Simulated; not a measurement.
# KF3Co, r2SCAN: a self-consistent calculation at fixed positions

Program: an electronic-structure code (development build), plane waves with its own PAW datasets. The cell matches entry 2310428 of the Crystallography Open Database, at 0.983 times its volume per atom.

## Input

Lengths are in Å, energies in eV and positions fractional. Keys for the starting density, mixing and convergence are left out.

```yaml
crystal:
  lattice:
    - [4.048075, 0.0, 0.0]
    - [0.0, 4.048075, 0.0]
    - [0.0, 0.0, 4.048075]
  atoms:
    - { symbol: K, position: [0.0, 0.0, 0.0] }
    - { symbol: F, position: [0.0, 0.5, 0.5] }
    - { symbol: F, position: [0.5, 0.0, 0.5] }
    - { symbol: F, position: [0.5, 0.5, 0.0] }
    - { symbol: Co, position: [0.5, 0.5, 0.5] }
kpoints:
  mp_grid: { grid: [5, 5, 5], shift: [0.0, 0.0, 0.0] }
magnetization:
  spin_polarized: false
scf:
  occupations: { method: cold, width: 0.0418 }
  lower_state_search: "off"
hamiltonian:
  pseudopotentials: { kind: paw }
  xc: r2scan
basis:
  ecutwfc: 500
```

## Result

- Free energy: -9106.1041 eV per cell, -1821.2208 eV per atom (its zero depends on the PAW datasets)
- Energy extrapolated to zero smearing: -9106.1039 eV per cell
- Valence electrons: 47
- k-points at the start of the run: 10
- Spin: not polarised

Electrons near each atom are the smooth valence density's integral over a sphere (radii in Å: K 1.40, F 0.96, Co 1.39). The spheres may overlap, only waves up to 11 Å⁻¹ are summed, and the values aren't ionic charges.

| Atom | Electrons |
|---|---|
| K 1 | 7.86 |
| F 2 | 6.74 |
| F 3 | 6.74 |
| F 4 | 6.74 |
| Co 5 | 16.64 |

Long-wave Fourier components of the smooth valence density, as its integral over the cell times exp(-iG·r), in electrons:

| h k l | d, Å | Re | Im |
|---|---|---|---|
| 0 0 1 | 4.048 | -13.9 | 0.00 |
| 0 1 0 | 4.048 | -13.9 | 0.00 |
| 1 0 0 | 4.048 | -13.9 | 0.00 |
| 0 1 1 | 2.862 | 11.6 | 0.00 |
| 0 1 -1 | 2.862 | 11.6 | 0.00 |
| 1 0 1 | 2.862 | 11.6 | 0.00 |
| 1 0 -1 | 2.862 | 11.6 | 0.00 |
| 1 1 0 | 2.862 | 11.6 | 0.00 |
| 1 -1 0 | 2.862 | 11.6 | 0.00 |
| 1 1 1 | 2.337 | 6.89 | 0.00 |
| 1 1 -1 | 2.337 | 6.89 | 0.00 |
| 1 -1 1 | 2.337 | 6.89 | 0.00 |
| 1 -1 -1 | 2.337 | 6.89 | 0.00 |
| 0 0 2 | 2.024 | 24.9 | 0.00 |

This state isn't known to be the ground state.
